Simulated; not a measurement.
# Au4Sc2, PBE: a self-consistent calculation at fixed positions

Program: an electronic-structure code (development build), plane waves with its own PAW datasets. The cell is a slab in vacuum. It was generated, and needn't be a real material.

## Input

Lengths are in Å, energies in eV and positions fractional. Keys for the starting density, mixing and convergence are left out.

```yaml
crystal:
  lattice:
    - [5.613334, 0.0, 0.0]
    - [2.806846, -4.863803, 0.0]
    - [0.0, 0.0, 15.561102]
  atoms:
    - { symbol: Au, position: [0.371731, 0.338449, 0.242436] }
    - { symbol: Au, position: [0.505107, 0.52784, 0.102086] }
    - { symbol: Au, position: [0.377024, 0.870833, 0.236145] }
    - { symbol: Au, position: [0.851645, 0.34358, 0.236074] }
    - { symbol: Sc, position: [0.883081, 0.85525, 0.135661] }
    - { symbol: Sc, position: [0.186111, 0.173708, 0.054061] }
kpoints:
  mp_grid: { grid: [4, 4, 1], shift: [0.0, 0.0, 0.0] }
magnetization:
  spin_polarized: false
scf:
  occupations: { method: fermi_dirac }
  lower_state_search: "off"
hamiltonian:
  pseudopotentials: { kind: paw }
  xc: pbe
basis:
  ecutwfc: 420
```

## Result

- Free energy: -56867.1734 eV per cell, -9477.8622 eV per atom (its zero depends on the PAW datasets)
- Energy extrapolated to zero smearing: -56867.0202 eV per cell
- Valence electrons: 98
- k-points at the start of the run: 10
- Spin: not polarised

Electrons near each atom are the smooth valence density's integral over a sphere (radii in Å: Au 1.40, Sc 1.40). The spheres may overlap, only waves up to 11 Å⁻¹ are summed, and the values aren't ionic charges.

| Atom | Electrons |
|---|---|
| Au 1 | 17.84 |
| Au 2 | 17.84 |
| Au 3 | 17.84 |
| Au 4 | 17.82 |
| Sc 5 | 9.24 |
| Sc 6 | 9.22 |

Long-wave Fourier components of the smooth valence density, as its integral over the cell times exp(-iG·r), in electrons:

| h k l | d, Å | Re | Im |
|---|---|---|---|
| 0 0 1 | 15.561 | 36.1 | -78.5 |
| 0 0 2 | 7.781 | -40.7 | -40.6 |
| 0 0 3 | 5.187 | -18.8 | 19.2 |
| 0 1 0 | 4.864 | -12.6 | -12.9 |
| 1 1 0 | 4.862 | 11.2 | -16.4 |
| 1 0 0 | 4.862 | -18.9 | -11.1 |
| 0 1 1 | 4.642 | -16.2 | 8.80 |
| 0 1 -1 | 4.642 | 5.12 | -11.1 |
| 1 1 1 | 4.641 | -5.48 | -13.3 |
| 1 1 -1 | 4.641 | 19.9 | 3.39 |
| 1 0 1 | 4.641 | -13.6 | 12.5 |
| 1 0 -1 | 4.641 | 1.57 | -19.3 |
| 0 1 2 | 4.124 | 6.23 | 15.6 |
| 0 1 -2 | 4.124 | 1.04 | 1.38 |

This state isn't known to be the ground state.
